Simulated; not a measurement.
# Ba2Ti2O6, r2SCAN +U: a self-consistent calculation at fixed positions

Program: an electronic-structure code (development build), plane waves with its own PAW datasets. The cell matches entry 2100860 of the Crystallography Open Database, at 1.014 times its volume per atom.

## Input

Lengths are in Å, energies in eV and positions fractional. Keys for the starting density, mixing and convergence are left out.

```yaml
crystal:
  lattice:
    - [4.0180561, 0.0, 0.0]
    - [0.0, 4.0180561, 0.0]
    - [0.0, 0.0, 8.07267835]
  atoms:
    - { symbol: Ba, position: [0.0, 0.0, 0.0] }
    - { symbol: Ba, position: [0.0, 0.0, 0.5] }
    - { symbol: Ti, position: [0.5, 0.5, 0.25] }
    - { symbol: Ti, position: [0.5, 0.5, 0.75] }
    - { symbol: O, position: [0.5, 0.5, 0.0] }
    - { symbol: O, position: [0.5, 0.5, 0.5] }
    - { symbol: O, position: [0.5, 0.0, 0.25] }
    - { symbol: O, position: [0.5, 0.0, 0.75] }
    - { symbol: O, position: [0.0, 0.5, 0.25] }
    - { symbol: O, position: [0.0, 0.5, 0.75] }
kpoints:
  mp_grid: { grid: [5, 5, 3], shift: [0.0, 0.0, 0.0] }
magnetization:
  spin_polarized: true
scf:
  occupations: { method: fermi_dirac }
hamiltonian:
  pseudopotentials: { kind: paw }
  xc: r2scan
  hubbard:
    projectors: all-electron-ortho-atomic
    sites: [{ species: Ti, l: d, u_eff: 5.48 }]
basis:
  ecutwfc: 500
```

## Result

- Free energy: -20358.4672 eV per cell, -2035.8467 eV per atom (its zero depends on the PAW datasets)
- Energy extrapolated to zero smearing: -20358.4672 eV per cell
- Valence electrons: 80
- k-points at the start of the run: 12
- Spin: collinear, with every site's spin moment under 0.01 μB

Electrons near each atom are the smooth valence density's integral over a sphere (radii in Å: Ba 1.40, Ti 1.40, O 0.95). The spheres may overlap, only waves up to 11 Å⁻¹ are summed, and the values aren't ionic charges.

| Atom | Electrons |
|---|---|
| Ba 1 | 7.44 |
| Ba 2 | 7.44 |
| Ti 3 | 11.40 |
| Ti 4 | 11.40 |
| O 5 | 5.76 |
| O 6 | 5.76 |
| O 7 | 5.76 |
| O 8 | 5.76 |
| O 9 | 5.76 |
| O 10 | 5.76 |

Long-wave Fourier components of the smooth valence density, as its integral over the cell times exp(-iG·r), in electrons:

| h k l | d, Å | Re | Im |
|---|---|---|---|
| 0 0 2 | 4.036 | -16.9 | 0.00 |
| 0 1 0 | 4.018 | -16.9 | 0.00 |
| 1 0 0 | 4.018 | -16.9 | 0.00 |
| 0 1 2 | 2.848 | 10.8 | 0.00 |
| 0 1 -2 | 2.848 | 10.8 | 0.00 |
| 1 0 2 | 2.848 | 10.8 | 0.00 |
| 1 0 -2 | 2.848 | 10.8 | 0.00 |
| 1 1 0 | 2.841 | 10.8 | 0.00 |
| 1 -1 0 | 2.841 | 10.8 | 0.00 |
| 1 1 2 | 2.323 | 14.6 | 0.00 |
| 1 1 -2 | 2.323 | 14.6 | 0.00 |
| 1 -1 2 | 2.323 | 14.6 | 0.00 |
| 1 -1 -2 | 2.323 | 14.6 | 0.00 |
| 0 0 4 | 2.018 | 30.1 | 0.00 |

This state isn't known to be the ground state.
